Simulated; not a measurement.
# Rh6V2, PBE: a self-consistent calculation at fixed positions

Program: an electronic-structure code (development build), plane waves with its own PAW datasets. The cell is a known structure type with other elements put in, at an estimated volume. It was generated, and needn't be a real material.

## Input

Lengths are in Å, energies in eV and positions fractional. Keys for the starting density, mixing and convergence are left out.

```yaml
crystal:
  lattice:
    - [2.711667, 4.696744, 0.0]
    - [-2.711667, 4.696744, 0.0]
    - [0.0, 0.0, 4.33412]
  atoms:
    - { symbol: Rh, position: [0.833, 0.833, 0.25] }
    - { symbol: Rh, position: [0.167, 0.666, 0.75] }
    - { symbol: Rh, position: [0.334, 0.833, 0.25] }
    - { symbol: Rh, position: [0.167, 0.167, 0.75] }
    - { symbol: Rh, position: [0.833, 0.334, 0.25] }
    - { symbol: Rh, position: [0.666, 0.167, 0.75] }
    - { symbol: V, position: [0.3333, 0.3334, 0.25] }
    - { symbol: V, position: [0.6666, 0.6667, 0.75] }
kpoints:
  mp_grid: { grid: [4, 4, 4], shift: [0.0, 0.0, 0.0] }
magnetization:
  spin_polarized: false
scf:
  occupations: { method: cold, width: 0.161 }
  lower_state_search: "off"
hamiltonian:
  pseudopotentials: { kind: paw }
  xc: pbe
basis:
  ecutwfc: 420
```

## Result

- Free energy: -44245.2831 eV per cell, -5530.6604 eV per atom (its zero depends on the PAW datasets)
- Energy extrapolated to zero smearing: -44245.2800 eV per cell
- Valence electrons: 128
- k-points at the start of the run: 21
- Spin: not polarised

Electrons near each atom are the smooth valence density's integral over a sphere (radii in Å: Rh 1.40, V 1.40). The spheres may overlap, only waves up to 11 Å⁻¹ are summed, and the values aren't ionic charges.

| Atom | Electrons |
|---|---|
| Rh 1 | 16.46 |
| Rh 2 | 16.46 |
| Rh 3 | 16.46 |
| Rh 4 | 16.46 |
| Rh 5 | 16.46 |
| Rh 6 | 16.46 |
| V 7 | 12.34 |
| V 8 | 12.34 |

Long-wave Fourier components of the smooth valence density, as the integral over the cell of the density times exp(-iG·r), in electrons:

| h k l | d, Å | Re | Im |
|---|---|---|---|
| 0 1 0 | 4.697 | 3.08 | 0.00 |
| 1 0 0 | 4.697 | 3.08 | 0.00 |
| 1 1 0 | 4.697 | 3.09 | 0.00 |
| 0 1 1 | 3.185 | 4.52 | 0.00 |
| 0 1 -1 | 3.185 | -4.52 | 0.00 |
| 1 0 1 | 3.185 | 4.52 | 0.00 |
| 1 0 -1 | 3.185 | -4.52 | 0.00 |
| 1 1 1 | 3.185 | -4.52 | 0.00 |
| 1 1 -1 | 3.185 | 4.52 | 0.00 |
| 1 -1 0 | 2.712 | -4.14 | 0.01 |
| 1 2 0 | 2.712 | -4.14 | 0.00 |
| 2 1 0 | 2.712 | -4.14 | 0.00 |
| 0 2 0 | 2.348 | -31.5 | 0.00 |
| 2 0 0 | 2.348 | -31.5 | 0.00 |

This state isn't known to be the ground state.
